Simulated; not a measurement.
# IrSi3La, PBE: a self-consistent calculation at fixed positions

Program: an electronic-structure code (development build), plane waves with its own PAW datasets. The cell is a slab in vacuum. It was generated, and needn't be a real material.

## Input

Lengths are in Å, energies in eV and positions fractional. Keys for the starting density, mixing and convergence are left out.

```yaml
crystal:
  lattice:
    - [8.074132, 0.0, 0.0]
    - [1.021373, -4.054476, 0.0]
    - [0.0, 0.0, 10.006804]
  atoms:
    - { symbol: Ir, position: [0.183475, 0.909022, 0.114693] }
    - { symbol: Si, position: [0.781356, 0.585495, 0.169978] }
    - { symbol: Si, position: [0.876982, 0.06232, 0.076949] }
    - { symbol: Si, position: [0.082139, 0.424551, 0.195536] }
    - { symbol: La, position: [0.49756, 0.247197, 0.116002] }
kpoints:
  mp_grid: { grid: [3, 5, 1], shift: [0.0, 0.5, 0.0] }
magnetization:
  spin_polarized: false
scf:
  occupations: { method: fermi_dirac }
  lower_state_search: "off"
hamiltonian:
  pseudopotentials: { kind: paw }
  xc: pbe
basis:
  ecutwfc: 420
```

## Result

- Free energy: -20090.7675 eV per cell, -4018.1535 eV per atom (its zero depends on the PAW datasets)
- Energy extrapolated to zero smearing: -20090.6807 eV per cell
- Valence electrons: 40
- k-points at the start of the run: 8
- Spin: not polarised

Electrons near each atom are the smooth valence density's integral over a sphere (radii in Å: Ir 1.40, Si 1.40, La 1.40). The spheres may overlap, only waves up to 11 Å⁻¹ are summed, and the values aren't ionic charges.

| Atom | Electrons |
|---|---|
| Ir 1 | 16.02 |
| Si 2 | 3.40 |
| Si 3 | 3.38 |
| Si 4 | 3.53 |
| La 5 | 8.18 |

Long-wave Fourier components of the smooth valence density, as its integral over the cell times exp(-iG·r), in electrons:

| h k l | d, Å | Re | Im |
|---|---|---|---|
| 0 0 1 | 10.007 | 25.6 | -25.4 |
| 1 0 0 | 7.830 | 3.33 | -10.5 |
| 1 0 1 | 6.166 | -5.43 | -9.90 |
| 1 0 -1 | 6.166 | 8.37 | -5.24 |
| 0 0 2 | 5.003 | 0.70 | -27.0 |
| 1 0 2 | 4.216 | -10.1 | -2.42 |
| 1 0 -2 | 4.216 | 8.60 | 0.43 |
| 0 1 0 | 4.054 | 9.13 | 0.41 |
| 1 1 0 | 4.024 | 8.89 | -1.89 |
| 2 0 0 | 3.915 | -3.65 | -8.13 |
| 0 1 1 | 3.758 | 8.23 | -4.43 |
| 0 1 -1 | 3.758 | 7.35 | 5.09 |
| 1 1 1 | 3.733 | 5.98 | -5.65 |
| 1 1 -1 | 3.733 | 9.14 | 3.70 |

This state isn't known to be the ground state.
